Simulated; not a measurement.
# Os2F4, LDA with on-site exact exchange: a self-consistent calculation at fixed positions

Program: an electronic-structure code (development build), plane waves with its own PAW datasets. The cell is a known structure type with other elements put in, at an estimated volume. It was generated, and needn't be a real material.

## Input

Lengths are in Å, energies in eV and positions fractional. Keys for the starting density, mixing and convergence are left out.

```yaml
crystal:
  lattice:
    - [4.98727533, 0.0, 0.0]
    - [0.0, 4.98727533, 0.0]
    - [0.0, 0.0, 3.41038662]
  atoms:
    - { symbol: Os, position: [0.0, 0.0, 0.0] }
    - { symbol: Os, position: [0.5, 0.5, 0.5] }
    - { symbol: F, position: [0.31, 0.31, 0.0] }
    - { symbol: F, position: [0.19, 0.81, 0.5] }
    - { symbol: F, position: [0.69, 0.69, 0.0] }
    - { symbol: F, position: [0.81, 0.19, 0.5] }
kpoints:
  mp_grid: { grid: [4, 4, 5], shift: [0.0, 0.0, 0.0] }
magnetization:
  spin_polarized: true
scf:
  occupations: { method: fermi_dirac }
hamiltonian:
  pseudopotentials: { kind: paw }
  xc: lda
  hubbard:
    projectors: all-electron-ortho-atomic
    sites: [{ species: Os, l: d, exx: { coeff: 0.17 } }]
basis:
  ecutwfc: 420
```

## Result

- Free energy: -25396.6022 eV per cell, -4232.7670 eV per atom (its zero depends on the PAW datasets)
- Energy extrapolated to zero smearing: -25396.5960 eV per cell
- Valence electrons: 60
- k-points at the start of the run: 18
- Spin: collinear, with every site's spin moment under 0.01 μB

Electrons near each atom are the smooth valence density's integral over a sphere (radii in Å: Os 1.40, F 0.96). The spheres may overlap, only waves up to 11 Å⁻¹ are summed, and the values aren't ionic charges.

| Atom | Electrons |
|---|---|
| Os 1 | 14.51 |
| Os 2 | 14.51 |
| F 3 | 6.68 |
| F 4 | 6.68 |
| F 5 | 6.68 |
| F 6 | 6.68 |

Long-wave Fourier components of the smooth valence density, as its integral over the cell times exp(-iG·r), in electrons:

| h k l | d, Å | Re | Im |
|---|---|---|---|
| 1 1 0 | 3.526 | 23.8 | 0.00 |
| 1 -1 0 | 3.526 | 23.8 | 0.00 |
| 0 1 1 | 2.815 | 9.37 | 0.00 |
| 0 1 -1 | 2.815 | 9.37 | 0.00 |
| 1 0 1 | 2.815 | 9.37 | 0.00 |
| 1 0 -1 | 2.815 | 9.37 | 0.00 |
| 0 2 0 | 2.494 | 0.76 | 0.00 |
| 2 0 0 | 2.494 | 0.76 | 0.00 |
| 1 1 1 | 2.451 | -16.2 | 0.00 |
| 1 1 -1 | 2.451 | -16.2 | 0.00 |
| 1 -1 1 | 2.451 | 16.2 | 0.00 |
| 1 -1 -1 | 2.451 | 16.2 | 0.00 |
| 1 2 0 | 2.230 | 11.1 | 0.00 |
| 1 -2 0 | 2.230 | -11.1 | 0.00 |

This state isn't known to be the ground state.
